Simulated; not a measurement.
# La4Cu4Ga11, PBE: a self-consistent calculation at fixed positions

Program: an electronic-structure code (development build), plane waves with its own PAW datasets. The cell is a crystal's, with a point defect. It was generated, and needn't be a real material.

## Input

Lengths are in Å, energies in eV and positions fractional. Keys for the starting density, mixing and convergence are left out.

```yaml
crystal:
  lattice:
    - [2.233002, 2.208542, 5.349909]
    - [6.660252, -2.114135, -5.372726]
    - [2.308032, 6.61731, -5.377261]
  atoms:
    - { symbol: La, position: [0.657956, 0.445942, 0.925418] }
    - { symbol: La, position: [0.187824, 0.983907, 0.934174] }
    - { symbol: La, position: [0.910255, 0.181618, 0.463086] }
    - { symbol: La, position: [0.402348, 0.665545, 0.434674] }
    - { symbol: Cu, position: [0.422489, 0.136746, 0.25746] }
    - { symbol: Cu, position: [0.895392, 0.614301, 0.245861] }
    - { symbol: Cu, position: [0.147058, 0.394404, 0.711492] }
    - { symbol: Cu, position: [0.626144, 0.871162, 0.759525] }
    - { symbol: Ga, position: [0.340675, 0.040386, 0.563337] }
    - { symbol: Ga, position: [0.085189, 0.295524, 0.060842] }
    - { symbol: Ga, position: [0.62387, 0.793899, 0.045863] }
    - { symbol: Ga, position: [0.510387, 0.410527, 0.339669] }
    - { symbol: Ga, position: [0.019866, 0.905584, 0.293505] }
    - { symbol: Ga, position: [0.711078, 0.12908, 0.808811] }
    - { symbol: Ga, position: [0.225076, 0.657234, 0.796238] }
    - { symbol: Ga, position: [0.434642, 0.31277, 0.63124] }
    - { symbol: Ga, position: [0.945834, 0.786236, 0.648251] }
    - { symbol: Ga, position: [0.704437, 0.05285, 0.127336] }
    - { symbol: Ga, position: [0.217576, 0.597585, 0.110568] }
kpoints:
  mp_grid: { grid: [3, 3, 3], shift: [0.0, 0.0, 0.5] }
magnetization:
  spin_polarized: false
scf:
  occupations: { method: methfessel_paxton, width: 0.0349 }
  lower_state_search: "off"
hamiltonian:
  pseudopotentials: { kind: paw }
  xc: pbe
basis:
  ecutwfc: 420
```

## Result

- Free energy: -93120.8306 eV per cell, -4901.0963 eV per atom (its zero depends on the PAW datasets)
- Energy extrapolated to zero smearing: -93120.8303 eV per cell
- Valence electrons: 263
- k-points at the start of the run: 14
- Spin: not polarised

Electrons near each atom are the smooth valence density's integral over a sphere (radii in Å: La 1.40, Cu 1.40, Ga 1.40). The spheres may overlap, only waves up to 11 Å⁻¹ are summed, and the values aren't ionic charges.

| Atom | Electrons |
|---|---|
| La 1 | 8.14 |
| La 2 | 8.15 |
| La 3 | 8.14 |
| La 4 | 8.19 |
| Cu 5 | 18.46 |
| Cu 6 | 18.44 |
| Cu 7 | 18.44 |
| Cu 8 | 18.60 |
| Ga 9 | 12.08 |
| Ga 10 | 11.92 |
| Ga 11 | 12.15 |
| Ga 12 | 12.07 |
| Ga 13 | 11.96 |
| Ga 14 | 12.08 |
| Ga 15 | 12.15 |
| Ga 16 | 12.27 |
| Ga 17 | 12.03 |
| Ga 18 | 12.16 |
| Ga 19 | 12.10 |

Long-wave Fourier components of the smooth valence density, as its integral over the cell times exp(-iG·r), in electrons:

| h k l | d, Å | Re | Im |
|---|---|---|---|
| 0 0 1 | 8.133 | 7.75 | 1.47 |
| 0 1 0 | 7.740 | 8.81 | -0.12 |
| 0 1 1 | 7.000 | -2.36 | 14.3 |
| 1 0 0 | 5.832 | -10.7 | -9.47 |
| 1 -1 0 | 5.532 | -2.32 | 7.12 |
| 1 -1 -1 | 5.359 | 25.6 | 39.7 |
| 1 0 -1 | 4.826 | -1.27 | 19.4 |
| 0 1 -1 | 4.810 | 1.39 | 7.41 |
| 1 0 1 | 4.658 | 12.9 | 11.2 |
| 0 1 2 | 4.289 | 0.83 | -10.3 |
| 0 2 1 | 4.114 | -43.1 | -21.5 |
| 1 1 0 | 4.099 | -34.5 | 43.3 |
| 1 -2 -1 | 4.080 | 6.59 | 13.7 |
| 0 0 2 | 4.066 | -54.6 | -22.7 |

This state isn't known to be the ground state.
